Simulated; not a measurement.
# Ni5Te, PBE with spin-orbit coupling: a self-consistent calculation at fixed positions

Program: an electronic-structure code (development build), plane waves with its own PAW datasets. The cell is a known structure type with other elements put in, at an estimated volume. It was generated, and needn't be a real material.

## Input

Lengths are in Å, energies in eV and positions fractional. Keys for the starting density, mixing and convergence are left out.

```yaml
crystal:
  lattice:
    - [2.4821045, 4.29912573, 0.0]
    - [-2.4821045, 4.29912573, 0.0]
    - [0.0, 0.0, 3.96632214]
  atoms:
    - { symbol: Ni, position: [0.3333, 0.3334, 0.0], spin: 2, spin_axis: [0.0, 0.0, 1.0] }
    - { symbol: Ni, position: [0.6666, 0.6667, 0.0], spin: 2, spin_axis: [0.0, 0.0, 1.0] }
    - { symbol: Te, position: [0.0, 0.0, 0.0] }
    - { symbol: Ni, position: [0.5, 0.5, 0.5], spin: 2, spin_axis: [0.0, 0.0, 1.0] }
    - { symbol: Ni, position: [0.5, 0.0, 0.5], spin: 2, spin_axis: [0.0, 0.0, 1.0] }
    - { symbol: Ni, position: [0.0, 0.5, 0.5], spin: 2, spin_axis: [0.0, 0.0, 1.0] }
kpoints:
  mp_grid: { grid: [4, 4, 5], shift: [0.0, 0.0, 0.0] }
magnetization:
  noncollinear: true
  spin_orbit: true
scf:
  occupations: { method: fermi_dirac }
hamiltonian:
  pseudopotentials: { kind: paw_fr }
  xc: pbe
basis:
  ecutwfc: 420
```

## Result

- Free energy: -36181.3915 eV per cell, -6030.2319 eV per atom (its zero depends on the PAW datasets)
- Energy extrapolated to zero smearing: -36181.2409 eV per cell
- Valence electrons: 106
- k-points at the start of the run: 30
- Spin: spinor wavefunctions
- Total spin moment of the cell: about (0.0, 0.0, 2.7) μB

Electrons near each atom are the smooth valence density's integral over a sphere (radii in Å: Ni 1.38, Te 1.40). The spheres may overlap, only waves up to 11 Å⁻¹ are summed, and the values aren't ionic charges. The spin moments are the program's own, under a smooth weight round each atom that overlaps its neighbours', so an atom can show some of a neighbour's spin and they needn't add up to the total.

| Atom | Electrons | Spin moment (x, y, z), μB |
|---|---|---|
| Ni 1 | 17.78 | 0.00, 0.00, 0.42 |
| Ni 2 | 17.78 | 0.00, 0.00, 0.42 |
| Te 3 | 13.91 | 0.00, 0.00, 0.04 |
| Ni 4 | 17.75 | 0.00, 0.00, 0.62 |
| Ni 5 | 17.75 | 0.00, 0.00, 0.62 |
| Ni 6 | 17.75 | 0.00, 0.00, 0.62 |

Long-wave Fourier components of the smooth valence density, as its integral over the cell times exp(-iG·r), in electrons:

| h k l | d, Å | Re | Im |
|---|---|---|---|
| 0 1 0 | 4.299 | -19.2 | 0.00 |
| 1 0 0 | 4.299 | -19.2 | 0.00 |
| 1 1 0 | 4.299 | -19.2 | 0.00 |
| 0 0 1 | 3.966 | -3.81 | 0.00 |
| 0 1 1 | 2.915 | 9.06 | 0.00 |
| 0 1 -1 | 2.915 | 9.06 | 0.00 |
| 1 0 1 | 2.915 | 9.06 | 0.00 |
| 1 0 -1 | 2.915 | 9.06 | 0.00 |
| 1 1 1 | 2.915 | 9.07 | 0.00 |
| 1 1 -1 | 2.915 | 9.07 | 0.00 |
| 1 -1 0 | 2.482 | 20.0 | 0.02 |
| 1 2 0 | 2.482 | 20.0 | -0.01 |
| 2 1 0 | 2.482 | 20.0 | 0.01 |
| 0 2 0 | 2.150 | 28.7 | 0.01 |

This state isn't known to be the ground state.
